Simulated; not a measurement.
# Cs2CdTe2O6, LDA: a self-consistent calculation at fixed positions

Program: an electronic-structure code (development build), plane waves with its own PAW datasets. The cell is a known structure type with other elements put in, at an estimated volume. It was generated, and needn't be a real material.

## Input

Lengths are in Å, energies in eV and positions fractional. Keys for the starting density, mixing and convergence are left out.

```yaml
crystal:
  lattice:
    - [6.044453, 0.0, 0.0]
    - [-3.022227, 5.234656, 0.0]
    - [-3.022227, 1.744885, 7.194356]
  atoms:
    - { symbol: Cs, position: [0.80169, 0.19831, 0.40497] }
    - { symbol: Cs, position: [0.19831, 0.80169, 0.59503] }
    - { symbol: Cd, position: [0.0, 0.0, 0.0] }
    - { symbol: Te, position: [0.63057, 0.36943, 0.89161] }
    - { symbol: Te, position: [0.36943, 0.63057, 0.10839] }
    - { symbol: O, position: [0.74897, 0.25103, 0.78901] }
    - { symbol: O, position: [0.74897, 0.70893, 0.78901] }
    - { symbol: O, position: [0.29107, 0.25103, 0.78901] }
    - { symbol: O, position: [0.25103, 0.74897, 0.21099] }
    - { symbol: O, position: [0.70893, 0.74897, 0.21099] }
    - { symbol: O, position: [0.25103, 0.29107, 0.21099] }
kpoints:
  mp_grid: { grid: [4, 4, 3], shift: [0.0, 0.0, 0.0] }
magnetization:
  spin_polarized: false
scf:
  occupations: { method: fermi_dirac, width: 0.0147 }
  lower_state_search: "off"
hamiltonian:
  pseudopotentials: { kind: paw }
  xc: lda
basis:
  ecutwfc: 420
```

## Result

- Free energy: -36111.2356 eV per cell, -3282.8396 eV per atom (its zero depends on the PAW datasets)
- Energy extrapolated to zero smearing: -36111.2356 eV per cell
- Valence electrons: 106
- k-points at the start of the run: 17
- Spin: not polarised

Electrons near each atom are the smooth valence density's integral over a sphere (radii in Å: Cs 1.40, Cd 1.40, Te 1.40, O 0.95). The spheres may overlap, only waves up to 11 Å⁻¹ are summed, and the values aren't ionic charges.

| Atom | Electrons |
|---|---|
| Cs 1 | 6.68 |
| Cs 2 | 6.68 |
| Cd 3 | 18.50 |
| Te 4 | 15.71 |
| Te 5 | 15.71 |
| O 6 | 5.75 |
| O 7 | 5.75 |
| O 8 | 5.75 |
| O 9 | 5.75 |
| O 10 | 5.75 |
| O 11 | 5.75 |

Long-wave Fourier components of the smooth valence density, as its integral over the cell times exp(-iG·r), in electrons:

| h k l | d, Å | Re | Im |
|---|---|---|---|
| 0 0 1 | 7.194 | 36.8 | 0.00 |
| 0 1 0 | 5.087 | 0.54 | 0.00 |
| 1 0 0 | 5.087 | 0.54 | 0.00 |
| 1 -1 -1 | 5.087 | 0.53 | 0.00 |
| 0 1 1 | 4.710 | 16.2 | 0.00 |
| 1 0 -1 | 4.710 | 16.2 | 0.00 |
| 1 -1 0 | 4.710 | 16.2 | 0.00 |
| 0 1 -1 | 3.757 | -14.7 | 0.00 |
| 1 0 1 | 3.757 | -14.7 | 0.00 |
| 1 -1 -2 | 3.757 | -14.7 | 0.00 |
| 0 0 2 | 3.597 | -3.99 | 0.00 |
| 0 1 2 | 3.330 | 39.6 | 0.00 |
| 1 0 -2 | 3.330 | 39.6 | 0.00 |
| 1 -1 1 | 3.330 | 39.6 | 0.00 |

This state isn't known to be the ground state.
